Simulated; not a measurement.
# PdAlF5, a composed functional: a self-consistent calculation at fixed positions

Program: an electronic-structure code (development build), plane waves with its own PAW datasets. The cell is a known structure type with other elements put in, then strained and with its atoms displaced. It was generated, and needn't be a real material.

## Input

Lengths are in Å, energies in eV and positions fractional. Keys for the starting density, mixing and convergence are left out.

```yaml
crystal:
  lattice:
    - [0.025402, 0.00049, 3.543265]
    - [3.729003, -3.104325, 1.797729]
    - [3.717844, 3.121383, -1.744681]
  atoms:
    - { symbol: Pd, position: [0.042007, 0.95644, 0.006415] }
    - { symbol: Al, position: [0.034462, 0.534014, 0.537865] }
    - { symbol: F, position: [0.041776, 0.741277, 0.760893] }
    - { symbol: F, position: [0.99621, 0.268292, 0.285244] }
    - { symbol: F, position: [0.41686, 0.468853, 0.46559] }
    - { symbol: F, position: [0.710511, 0.78417, 0.233421] }
    - { symbol: F, position: [0.296561, 0.239073, 0.782948] }
kpoints:
  mp_grid: { grid: [6, 4, 4], shift: [0.0, 0.0, 0.5] }
magnetization:
  spin_polarized: false
scf:
  occupations: { method: fermi_dirac }
  lower_state_search: "off"
hamiltonian:
  pseudopotentials: { kind: paw }
  xc: { exchange: r2scan, correlation: pbe }
basis:
  ecutwfc: 500
```

## Result

- Free energy: -11574.4997 eV per cell, -1653.5000 eV per atom (its zero depends on the PAW datasets)
- Energy extrapolated to zero smearing: -11574.4817 eV per cell
- Valence electrons: 56
- k-points at the start of the run: 48
- Spin: not polarised

Electrons near each atom are the smooth valence density's integral over a sphere (radii in Å: Pd 1.40, Al 1.40, F 0.96). The spheres may overlap, only waves up to 11 Å⁻¹ are summed, and the values aren't ionic charges.

| Atom | Electrons |
|---|---|
| Pd 1 | 17.56 |
| Al 2 | 7.23 |
| F 3 | 7.03 |
| F 4 | 6.76 |
| F 5 | 6.96 |
| F 6 | 6.84 |
| F 7 | 6.84 |

Long-wave Fourier components of the smooth valence density, as its integral over the cell times exp(-iG·r), in electrons:

| h k l | d, Å | Re | Im |
|---|---|---|---|
| 0 0 1 | 4.787 | 8.15 | -1.78 |
| 0 1 0 | 4.766 | 7.26 | 2.65 |
| 0 1 1 | 3.723 | 19.4 | 5.75 |
| 1 1 0 | 3.217 | 5.37 | 5.15 |
| 1 0 -1 | 3.182 | 2.89 | -1.22 |
| 0 1 -1 | 3.113 | 17.6 | 5.04 |
| 1 0 0 | 3.080 | 14.9 | -7.36 |
| 1 1 -1 | 3.079 | 17.9 | -2.29 |
| 0 0 2 | 2.394 | -4.20 | 4.80 |
| 1 1 1 | 2.390 | -5.07 | -1.16 |
| 1 2 0 | 2.385 | -3.34 | 0.43 |
| 0 2 0 | 2.383 | -5.87 | 8.55 |
| 1 0 -2 | 2.361 | -4.73 | -3.75 |
| 1 -1 -1 | 2.356 | -7.72 | -5.88 |

This state isn't known to be the ground state.
